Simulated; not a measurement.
# Mo4Se8Ga, r2SCAN: a self-consistent calculation at fixed positions

Program: an electronic-structure code (development build), plane waves with its own PAW datasets. The cell matches entry 4003975 of the Crystallography Open Database, at 1.000 times its volume per atom.

## Input

Lengths are in Å, energies in eV and positions fractional. Keys for the starting density, mixing and convergence are left out.

```yaml
crystal:
  lattice:
    - [-3.60939566, 3.57868408, 5.08301146]
    - [3.60939566, -3.57868408, 5.08301146]
    - [3.60939566, 3.57868408, -5.08301146]
  atoms:
    - { symbol: Mo, position: [0.699, 0.893, 0.806] }
    - { symbol: Mo, position: [0.087, 0.893, 0.194] }
    - { symbol: Mo, position: [0.098, 0.888, 0.79] }
    - { symbol: Mo, position: [0.098, 0.308, 0.21] }
    - { symbol: Se, position: [0.4036, 0.14, 0.2636] }
    - { symbol: Se, position: [0.8764, 0.14, 0.7364] }
    - { symbol: Se, position: [0.863, 0.144, 0.281] }
    - { symbol: Se, position: [0.863, 0.582, 0.719] }
    - { symbol: Se, position: [0.9174, 0.637, 0.2804] }
    - { symbol: Se, position: [0.3566, 0.637, 0.7196] }
    - { symbol: Se, position: [0.369, 0.646, 0.277] }
    - { symbol: Se, position: [0.369, 0.092, 0.723] }
    - { symbol: Ga, position: [0.5, 0.5, 0.0] }
kpoints:
  mp_grid: { grid: [3, 3, 4], shift: [0.0, 0.0, 0.0] }
magnetization:
  spin_polarized: false
scf:
  occupations: { method: tetrahedron }
  lower_state_search: "off"
hamiltonian:
  pseudopotentials: { kind: paw }
  xc: r2scan
basis:
  ecutwfc: 500
```

## Result

- Free energy: -67494.3212 eV per cell, -5191.8709 eV per atom (its zero depends on the PAW datasets)
- Valence electrons: 197
- k-points at the start of the run: 19
- Spin: not polarised

Electrons near each atom are the smooth valence density's integral over a sphere (radii in Å: Mo 1.40, Se 1.40, Ga 1.40). The spheres may overlap, only waves up to 11 Å⁻¹ are summed, and the values aren't ionic charges.

| Atom | Electrons |
|---|---|
| Mo 1 | 12.77 |
| Mo 2 | 12.77 |
| Mo 3 | 12.83 |
| Mo 4 | 12.83 |
| Se 5 | 15.25 |
| Se 6 | 15.25 |
| Se 7 | 15.30 |
| Se 8 | 15.30 |
| Se 9 | 15.22 |
| Se 10 | 15.22 |
| Se 11 | 15.16 |
| Se 12 | 15.16 |
| Ga 13 | 12.18 |

Long-wave Fourier components of the smooth valence density, as its integral over the cell times exp(-iG·r), in electrons:

| h k l | d, Å | Re | Im |
|---|---|---|---|
| 1 0 -1 | 5.886 | 11.0 | 10.2 |
| 0 1 0 | 5.886 | 11.0 | 10.2 |
| 0 1 -1 | 5.852 | 15.2 | -9.99 |
| 1 0 0 | 5.852 | 15.2 | -9.99 |
| 1 1 -1 | 5.083 | 8.13 | 1.11 |
| 0 0 1 | 5.083 | 6.88 | 0.00 |
| 1 -1 0 | 5.083 | 6.88 | 0.00 |
| 1 -1 -1 | 3.609 | 15.2 | 0.00 |
| 0 2 -1 | 3.594 | 14.8 | -0.26 |
| 1 1 -2 | 3.594 | 14.8 | -0.26 |
| 2 0 -1 | 3.594 | 14.8 | -0.26 |
| 1 1 0 | 3.594 | 14.8 | -0.26 |
| 1 -1 1 | 3.579 | 16.3 | 0.00 |
| 2 -1 -1 | 3.072 | -13.7 | 9.45 |

This state isn't known to be the ground state.
